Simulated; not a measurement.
# B3Pt9Li3, PBE: a self-consistent calculation at fixed positions

Program: an electronic-structure code (development build), plane waves with its own PAW datasets. The cell is disordered. It was generated, and needn't be a real material.

## Input

Lengths are in Å, energies in eV and positions fractional. Keys for the starting density, mixing and convergence are left out.

```yaml
crystal:
  lattice:
    - [5.945797, 0.478902, 0.684418]
    - [-1.734812, 5.756001, -1.473681]
    - [0.141215, -0.519674, 6.290314]
  atoms:
    - { symbol: B, position: [0.711336, 0.383216, 0.563311] }
    - { symbol: B, position: [0.886243, 0.947736, 0.8805] }
    - { symbol: B, position: [0.476584, 0.021885, 0.959101] }
    - { symbol: Pt, position: [0.573492, 0.709024, 0.706233] }
    - { symbol: Pt, position: [0.73928, 0.132129, 0.219329] }
    - { symbol: Pt, position: [0.974698, 0.636855, 0.935099] }
    - { symbol: Pt, position: [0.14128, 0.347633, 0.053379] }
    - { symbol: Pt, position: [0.79977, 0.797548, 0.355835] }
    - { symbol: Pt, position: [0.925381, 0.194746, 0.678262] }
    - { symbol: Li, position: [0.591779, 0.364577, 0.905815] }
    - { symbol: Li, position: [0.467811, 0.736928, 0.115892] }
    - { symbol: Li, position: [0.347732, 0.203754, 0.588044] }
    - { symbol: Pt, position: [0.088622, 0.592555, 0.515949] }
    - { symbol: Pt, position: [0.180503, 0.011834, 0.212531] }
    - { symbol: Pt, position: [0.470117, 0.436249, 0.314006] }
kpoints:
  mp_grid: { grid: [3, 3, 3], shift: [0.5, 0.0, 0.0] }
magnetization:
  spin_polarized: false
scf:
  occupations: { method: fermi_dirac }
  lower_state_search: "off"
hamiltonian:
  pseudopotentials: { kind: paw }
  xc: pbe
basis:
  ecutwfc: 420
```

## Result

- Free energy: -113787.5756 eV per cell, -7585.8384 eV per atom (its zero depends on the PAW datasets)
- Energy extrapolated to zero smearing: -113787.4355 eV per cell
- Valence electrons: 180
- k-points at the start of the run: 14
- Spin: not polarised

Electrons near each atom are the smooth valence density's integral over a sphere (radii in Å: B 1.15, Pt 1.40, Li 1.40). The spheres may overlap, only waves up to 11 Å⁻¹ are summed, and the values aren't ionic charges.

| Atom | Electrons |
|---|---|
| B 1 | 2.77 |
| B 2 | 2.66 |
| B 3 | 2.59 |
| Pt 4 | 17.14 |
| Pt 5 | 17.17 |
| Pt 6 | 17.14 |
| Pt 7 | 17.08 |
| Pt 8 | 17.17 |
| Pt 9 | 17.11 |
| Li 10 | 3.38 |
| Li 11 | 3.34 |
| Li 12 | 3.07 |
| Pt 13 | 16.86 |
| Pt 14 | 17.13 |
| Pt 15 | 17.24 |

Long-wave Fourier components of the smooth valence density, as its integral over the cell times exp(-iG·r), in electrons:

| h k l | d, Å | Re | Im |
|---|---|---|---|
| 0 0 1 | 5.971 | -2.88 | -21.3 |
| 1 0 0 | 5.832 | 26.2 | 11.8 |
| 0 1 0 | 5.744 | -12.8 | 1.29 |
| 0 1 -1 | 4.950 | 17.7 | 3.42 |
| 1 -1 0 | 4.579 | 14.2 | 16.0 |
| 1 0 1 | 4.303 | 0.98 | -4.10 |
| 1 -1 1 | 4.274 | -21.6 | -19.7 |
| 1 0 -1 | 4.052 | 15.4 | -18.3 |
| 1 1 0 | 3.734 | -6.50 | 9.11 |
| 0 1 1 | 3.630 | -6.52 | -23.5 |
| 1 1 -1 | 3.416 | -32.6 | 2.54 |
| 1 -1 -1 | 3.215 | 7.57 | 10.1 |
| 0 1 -2 | 3.051 | -5.98 | 20.4 |
| 0 0 2 | 2.985 | -15.3 | -6.58 |

This state isn't known to be the ground state.
